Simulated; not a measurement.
# H2Si2O8, r2SCAN: a self-consistent calculation at fixed positions

Program: an electronic-structure code (development build), plane waves with its own PAW datasets. The cell is a known structure type with other elements put in, at an estimated volume. It was generated, and needn't be a real material.

## Input

Lengths are in Å, energies in eV and positions fractional. Keys for the starting density, mixing and convergence are left out.

```yaml
crystal:
  lattice:
    - [-3.104039, 3.104039, 2.735347]
    - [3.104039, -3.104039, 2.735347]
    - [3.104039, 3.104039, -2.735347]
  atoms:
    - { symbol: H, position: [0.875, 0.125, 0.75] }
    - { symbol: H, position: [0.125, 0.875, 0.25] }
    - { symbol: Si, position: [0.625, 0.375, 0.25] }
    - { symbol: Si, position: [0.375, 0.625, 0.75] }
    - { symbol: O, position: [0.2706, 0.1994, 0.0712] }
    - { symbol: O, position: [0.1994, 0.6282, 0.9288] }
    - { symbol: O, position: [0.6282, 0.1994, 0.4288] }
    - { symbol: O, position: [0.1994, 0.2706, 0.5712] }
    - { symbol: O, position: [0.7294, 0.8006, 0.9288] }
    - { symbol: O, position: [0.8006, 0.7294, 0.4288] }
    - { symbol: O, position: [0.3718, 0.8006, 0.5712] }
    - { symbol: O, position: [0.8006, 0.3718, 0.0712] }
kpoints:
  mp_grid: { grid: [5, 5, 4], shift: [0.0, 0.0, 0.0] }
magnetization:
  spin_polarized: false
scf:
  occupations: { method: fermi_dirac }
  lower_state_search: "off"
hamiltonian:
  pseudopotentials: { kind: paw }
  xc: r2scan
basis:
  ecutwfc: 500
```

## Result

- Free energy: -5833.5883 eV per cell, -486.1324 eV per atom (its zero depends on the PAW datasets)
- Energy extrapolated to zero smearing: -5833.4012 eV per cell
- Valence electrons: 58
- k-points at the start of the run: 33
- Spin: not polarised

Electrons near each atom are the smooth valence density's integral over a sphere (radii in Å: H 0.66, Si 1.40, O 0.95). The spheres may overlap, only waves up to 11 Å⁻¹ are summed, and the values aren't ionic charges.

| Atom | Electrons |
|---|---|
| H 1 | 0.23 |
| H 2 | 0.23 |
| Si 3 | 10.59 |
| Si 4 | 10.59 |
| O 5 | 5.72 |
| O 6 | 5.72 |
| O 7 | 5.72 |
| O 8 | 5.72 |
| O 9 | 5.72 |
| O 10 | 5.72 |
| O 11 | 5.72 |
| O 12 | 5.72 |

Long-wave Fourier components of the smooth valence density, as its integral over the cell times exp(-iG·r), in electrons:

| h k l | d, Å | Re | Im |
|---|---|---|---|
| 0 1 0 | 4.104 | -3.84 | 0.00 |
| 0 1 -1 | 4.104 | 3.84 | 0.00 |
| 1 0 0 | 4.104 | -3.84 | 0.00 |
| 1 0 -1 | 4.104 | -3.84 | 0.00 |
| 1 -1 1 | 3.104 | -9.58 | 0.00 |
| 1 -1 -1 | 3.104 | 9.58 | 0.00 |
| 0 1 1 | 2.476 | -9.88 | 0.00 |
| 0 1 -2 | 2.476 | 9.88 | 0.00 |
| 1 0 1 | 2.476 | 9.88 | 0.00 |
| 1 0 -2 | 2.476 | 9.88 | 0.00 |
| 1 -2 0 | 2.476 | 9.88 | 0.00 |
| 1 -2 1 | 2.476 | 9.88 | 0.00 |
| 2 -1 0 | 2.476 | 9.88 | 0.00 |
| 2 -1 -1 | 2.476 | -9.88 | 0.00 |

This state isn't known to be the ground state.
